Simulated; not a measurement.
# S2KCrSe, PBE with spin-orbit coupling: a self-consistent calculation at fixed positions

Program: an electronic-structure code (development build), plane waves with its own PAW datasets. The cell is a crystal's, with a point defect. It was generated, and needn't be a real material.

## Input

Lengths are in Å, energies in eV and positions fractional. Keys for the starting density, mixing and convergence are left out.

```yaml
crystal:
  lattice:
    - [3.946385, -0.055608, -0.040818]
    - [-2.021351, 3.382655, -0.00311]
    - [-0.047469, -2.289508, 7.758911]
  atoms:
    - { symbol: S, position: [0.286097, 0.567393, 0.835041] }
    - { symbol: S, position: [0.709074, 0.437195, 0.171719] }
    - { symbol: K, position: [0.500681, 0.006975, 0.505276] }
    - { symbol: Cr, position: [0.017512, 0.99553, 0.996977], spin: 3, spin_axis: [0.52384, -0.67593, 0.51837] }
    - { symbol: Se, position: [0.575613, 0.246039, 0.893837] }
kpoints:
  mp_grid: { grid: [5, 6, 3], shift: [0.0, 0.5, 0.5] }
magnetization:
  noncollinear: true
  spin_orbit: true
scf:
  occupations: { method: fermi_dirac }
hamiltonian:
  pseudopotentials: { kind: paw_fr }
  xc: pbe
basis:
  ecutwfc: 420
```

## Result

- Free energy: -12186.1970 eV per cell, -2437.2394 eV per atom (its zero depends on the PAW datasets)
- Energy extrapolated to zero smearing: -12186.1422 eV per cell
- Valence electrons: 51
- k-points at the start of the run: 90
- Spin: spinor wavefunctions
- Total spin moment of the cell: about (0.0, 0.2, 1.8) μB

Electrons near each atom are the smooth valence density's integral over a sphere (radii in Å: S 1.32, K 1.40, Cr 1.40, Se 1.40). The spheres may overlap, only waves up to 11 Å⁻¹ are summed, and the values aren't ionic charges. The spin moments are the program's own, under a smooth weight round each atom that overlaps its neighbours', so an atom can show some of a neighbour's spin and they needn't add up to the total.

| Atom | Electrons | Spin moment (x, y, z), μB |
|---|---|---|
| S 1 | 5.75 | 0.00, 0.00, -0.02 |
| S 2 | 5.49 | 0.00, -0.01, -0.05 |
| K 3 | 7.86 | 0.00, 0.00, -0.02 |
| Cr 4 | 13.79 | -0.03, 0.19, 1.88 |
| Se 5 | 16.10 | 0.00, 0.00, -0.04 |

Long-wave Fourier components of the smooth valence density, as its integral over the cell times exp(-iG·r), in electrons:

| h k l | d, Å | Re | Im |
|---|---|---|---|
| 0 0 1 | 7.741 | 22.0 | 9.59 |
| 0 0 2 | 3.871 | 15.7 | 12.2 |
| 1 -1 0 | 3.412 | -2.18 | -12.0 |
| 0 1 -1 | 3.326 | -3.01 | -9.09 |
| 1 0 0 | 3.312 | -7.23 | 4.14 |
| 1 -1 1 | 3.292 | 11.6 | -12.5 |
| 1 0 -1 | 3.248 | 4.78 | 8.95 |
| 0 1 0 | 3.210 | 10.1 | -11.2 |
| 1 -1 -1 | 2.976 | 8.37 | -5.17 |
| 0 1 -2 | 2.922 | 7.99 | -2.62 |
| 1 0 1 | 2.876 | 7.22 | -3.09 |
| 1 0 -2 | 2.754 | 3.51 | 8.06 |
| 1 -1 2 | 2.752 | 8.50 | -7.56 |
| 0 1 1 | 2.701 | 7.33 | -6.83 |

This state isn't known to be the ground state.
